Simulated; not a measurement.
# Ba2B2O6Mg, r2SCAN: a self-consistent calculation at fixed positions

Program: an electronic-structure code (development build), plane waves with its own PAW datasets. The cell is disordered. It was generated, and needn't be a real material.

## Input

Lengths are in Å, energies in eV and positions fractional. Keys for the starting density, mixing and convergence are left out.

```yaml
crystal:
  lattice:
    - [5.518499, -0.8962, -0.344814]
    - [-0.07918, 5.296328, 0.391484]
    - [-0.600849, -0.282622, 5.267923]
  atoms:
    - { symbol: Ba, position: [0.078954, 0.128436, 0.87687] }
    - { symbol: Ba, position: [0.629801, 0.55067, 0.771654] }
    - { symbol: B, position: [0.202124, 0.752127, 0.529527] }
    - { symbol: B, position: [0.870323, 0.07747, 0.366391] }
    - { symbol: O, position: [0.677442, 0.152398, 0.07511] }
    - { symbol: O, position: [0.417862, 0.650465, 0.170248] }
    - { symbol: O, position: [0.541583, 0.026418, 0.78437] }
    - { symbol: O, position: [0.010985, 0.694436, 0.14529] }
    - { symbol: O, position: [0.819533, 0.726434, 0.360391] }
    - { symbol: O, position: [0.197029, 0.639147, 0.897911] }
    - { symbol: Mg, position: [0.45365, 0.095708, 0.377405] }
kpoints:
  mp_grid: { grid: [4, 4, 4], shift: [0.0, 0.5, 0.0] }
magnetization:
  spin_polarized: false
scf:
  occupations: { method: fermi_dirac, width: 0.0513 }
  lower_state_search: "off"
hamiltonian:
  pseudopotentials: { kind: paw }
  xc: r2scan
basis:
  ecutwfc: 500
```

## Result

- Free energy: -17566.9808 eV per cell, -1596.9983 eV per atom (its zero depends on the PAW datasets)
- Energy extrapolated to zero smearing: -17566.9683 eV per cell
- Valence electrons: 72
- k-points at the start of the run: 32
- Spin: not polarised

Electrons near each atom are the smooth valence density's integral over a sphere (radii in Å: Ba 1.40, B 1.15, O 0.95, Mg 1.40). The spheres may overlap, only waves up to 11 Å⁻¹ are summed, and the values aren't ionic charges.

| Atom | Electrons |
|---|---|
| Ba 1 | 7.45 |
| Ba 2 | 7.44 |
| B 3 | 2.18 |
| B 4 | 2.44 |
| O 5 | 5.59 |
| O 6 | 5.42 |
| O 7 | 5.56 |
| O 8 | 5.46 |
| O 9 | 5.50 |
| O 10 | 5.51 |
| Mg 11 | 9.05 |

Long-wave Fourier components of the smooth valence density, as the integral over the cell of the density times exp(-iG·r), in electrons:

| h k l | d, Å | Re | Im |
|---|---|---|---|
| 1 0 0 | 5.438 | -7.67 | 1.81 |
| 0 0 1 | 5.237 | 8.71 | -3.09 |
| 0 1 0 | 5.226 | 6.47 | 7.41 |
| 1 -1 0 | 4.154 | -8.73 | -5.04 |
| 1 0 -1 | 4.122 | 2.35 | -2.08 |
| 0 1 -1 | 3.714 | -9.47 | 2.26 |
| 0 1 1 | 3.685 | -0.33 | -0.72 |
| 1 0 1 | 3.498 | 6.67 | -2.69 |
| 1 1 0 | 3.472 | -2.31 | 8.85 |
| 1 -1 -1 | 3.460 | -0.09 | 5.44 |
| 1 -1 1 | 3.082 | -8.46 | 8.58 |
| 1 1 -1 | 3.051 | 2.89 | -0.30 |
| 1 1 1 | 2.759 | 16.3 | 6.01 |
| 2 0 0 | 2.719 | 7.49 | -2.83 |

This state isn't known to be the ground state.
